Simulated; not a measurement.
# Ge6Mn6Sc, a composed functional: a self-consistent calculation at fixed positions

Program: an electronic-structure code (development build), plane waves with its own PAW datasets. The cell is a slab in vacuum. It was generated, and needn't be a real material.

## Input

Lengths are in Å, energies in eV and positions fractional. Keys for the starting density, mixing and convergence are left out.

```yaml
crystal:
  lattice:
    - [16.988805, 0.0, 0.0]
    - [-0.457721, 5.231548, 0.0]
    - [0.0, 0.0, 18.37306624]
  atoms:
    - { symbol: Ge, position: [0.921534, 0.949081, 0.46564059] }
    - { symbol: Ge, position: [0.617654, 0.818978, 0.53736628] }
    - { symbol: Mn, position: [0.387741, 0.951529, 0.47432981] }
    - { symbol: Mn, position: [0.38083, 0.439342, 0.47257882] }
    - { symbol: Mn, position: [0.884922, 0.460713, 0.47304895] }
    - { symbol: Mn, position: [0.657259, 0.33383, 0.53134793] }
    - { symbol: Mn, position: [0.15371, 0.340729, 0.52799718] }
    - { symbol: Mn, position: [0.153988, 0.836156, 0.52639544] }
    - { symbol: Sc, position: [0.772698, 0.879644, 0.50286978] }
    - { symbol: Ge, position: [0.029957, 0.522752, 0.51578821] }
    - { symbol: Ge, position: [0.512382, 0.273054, 0.48026268] }
    - { symbol: Ge, position: [0.260136, 0.636542, 0.46263372] }
    - { symbol: Ge, position: [0.284265, 0.146118, 0.53549956] }
kpoints:
  mp_grid: { grid: [1, 4, 1], shift: [0.5, 0.0, 0.0] }
magnetization:
  spin_polarized: false
scf:
  occupations: { method: cold, width: 0.0241 }
  lower_state_search: "off"
hamiltonian:
  pseudopotentials: { kind: paw }
  xc: { exchange: { b88: 0.82, slater: 0.18 }, correlation: pbe }
efield:
  axis: 3
  dipole_correction: true
basis:
  ecutwfc: 420
```

## Result

- Free energy: -51134.3815 eV per cell, -3933.4140 eV per atom (its zero depends on the PAW datasets)
- Energy extrapolated to zero smearing: -51134.3796 eV per cell
- Valence electrons: 185
- k-points at the start of the run: 3
- Spin: not polarised

Electrons near each atom are the smooth valence density's integral over a sphere (radii in Å: Ge 1.40, Mn 1.40, Sc 1.40). The spheres may overlap, only waves up to 11 Å⁻¹ are summed, and the values aren't ionic charges.

| Atom | Electrons |
|---|---|
| Ge 1 | 12.66 |
| Ge 2 | 12.61 |
| Mn 3 | 14.28 |
| Mn 4 | 14.40 |
| Mn 5 | 14.01 |
| Mn 6 | 13.97 |
| Mn 7 | 14.32 |
| Mn 8 | 14.26 |
| Sc 9 | 9.37 |
| Ge 10 | 12.75 |
| Ge 11 | 12.67 |
| Ge 12 | 12.90 |
| Ge 13 | 12.92 |

Long-wave Fourier components of the smooth valence density, as its integral over the cell times exp(-iG·r), in electrons:

| h k l | d, Å | Re | Im |
|---|---|---|---|
| 0 0 1 | 18.373 | -180 | 0.47 |
| 1 0 0 | 16.924 | -2.89 | -24.2 |
| 1 0 1 | 12.448 | 2.00 | 24.1 |
| 1 0 -1 | 12.448 | 3.34 | 22.8 |
| 0 0 2 | 9.187 | 165 | -0.85 |
| 2 0 0 | 8.462 | -11.4 | 3.62 |
| 1 0 2 | 8.074 | -0.86 | -22.7 |
| 1 0 -2 | 8.074 | -3.26 | -19.8 |
| 2 0 1 | 7.686 | 29.3 | -8.59 |
| 2 0 -1 | 7.686 | -7.86 | 1.44 |
| 2 0 2 | 6.224 | -44.3 | 13.0 |
| 2 0 -2 | 6.224 | 26.4 | -6.10 |
| 0 0 3 | 6.124 | -143 | 1.08 |
| 1 0 3 | 5.759 | -0.33 | 20.4 |

This state isn't known to be the ground state.
